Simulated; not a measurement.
# S4Li2Nb2, a composed functional: a self-consistent calculation at fixed positions

Program: an electronic-structure code (development build), plane waves with its own PAW datasets. The cell is strained, with displaced atoms. It was generated, and needn't be a real material.

## Input

Lengths are in Å, energies in eV and positions fractional. Keys for the starting density, mixing and convergence are left out.

```yaml
crystal:
  lattice:
    - [1.685143, 2.859408, -0.017109]
    - [-1.632574, 2.829057, -0.046401]
    - [0.11344, -0.142003, 13.061025]
  atoms:
    - { symbol: S, position: [0.316753, 0.319691, 0.128564] }
    - { symbol: S, position: [0.672061, 0.679217, 0.628652] }
    - { symbol: S, position: [0.356727, 0.285358, 0.362217] }
    - { symbol: S, position: [0.667897, 0.6586, 0.873989] }
    - { symbol: Li, position: [0.943632, 0.042592, 0.005685] }
    - { symbol: Li, position: [0.021899, 0.99735, 0.497597] }
    - { symbol: Nb, position: [0.96445, 0.005024, 0.247881] }
    - { symbol: Nb, position: [0.01194, 0.016995, 0.746745] }
kpoints:
  mp_grid: { grid: [4, 4, 1], shift: [0, 0, 0] }
magnetization:
  spin_polarized: false
scf:
  occupations: { method: fermi_dirac }
hamiltonian:
  pseudopotentials: { kind: paw }
  xc:
    exchange: pbe
    correlation: pbe
    exx: { coeff: 0.343, omega: 0.121 }
basis:
  ecutwfc: 420
```

## Result

The hybrid ran on the mesh above. Its free energy and density were then corrected to a 6×6×2 mesh, by adding the change that a PBE run showed between the two meshes.

- Free energy: -13142.2670 eV per cell, -1642.7834 eV per atom (its zero depends on the PAW datasets)
- Valence electrons: 56
- k-points at the start of the run: 10
- Spin: not polarised

Electrons near each atom are the smooth valence density's integral over a sphere (radii in Å: S 1.32, Li 1.40, Nb 1.40). The spheres may overlap, only waves up to 11 Å⁻¹ are summed, and the values aren't ionic charges.

| Atom | Electrons |
|---|---|
| S 1 | 5.63 |
| S 2 | 5.63 |
| S 3 | 5.69 |
| S 4 | 5.53 |
| Li 5 | 2.92 |
| Li 6 | 2.79 |
| Nb 7 | 11.61 |
| Nb 8 | 11.44 |

Long-wave Fourier components of the smooth valence density, as the integral over the cell of the density times exp(-iG·r), in electrons:

| h k l | d, Å | Re | Im |
|---|---|---|---|
| 0 0 1 | 13.057 | 0.23 | -0.43 |
| 0 0 2 | 6.529 | -18.4 | -0.90 |
| 0 0 3 | 4.352 | 0.75 | 0.41 |
| 0 0 4 | 3.264 | 6.54 | 0.35 |
| 1 0 0 | 2.889 | 11.3 | 1.45 |
| 1 1 0 | 2.843 | 10.4 | -0.34 |
| 0 1 0 | 2.842 | 12.2 | -1.68 |
| 1 0 1 | 2.823 | -3.93 | 0.84 |
| 1 0 -1 | 2.818 | 4.12 | 0.39 |
| 0 1 -1 | 2.792 | 4.99 | 0.12 |
| 1 1 -1 | 2.791 | -7.64 | -0.05 |
| 1 1 1 | 2.765 | 7.60 | 0.64 |
| 0 1 1 | 2.762 | -6.14 | -1.24 |
| 1 0 2 | 2.646 | -7.87 | -1.17 |

This state isn't known to be the ground state.
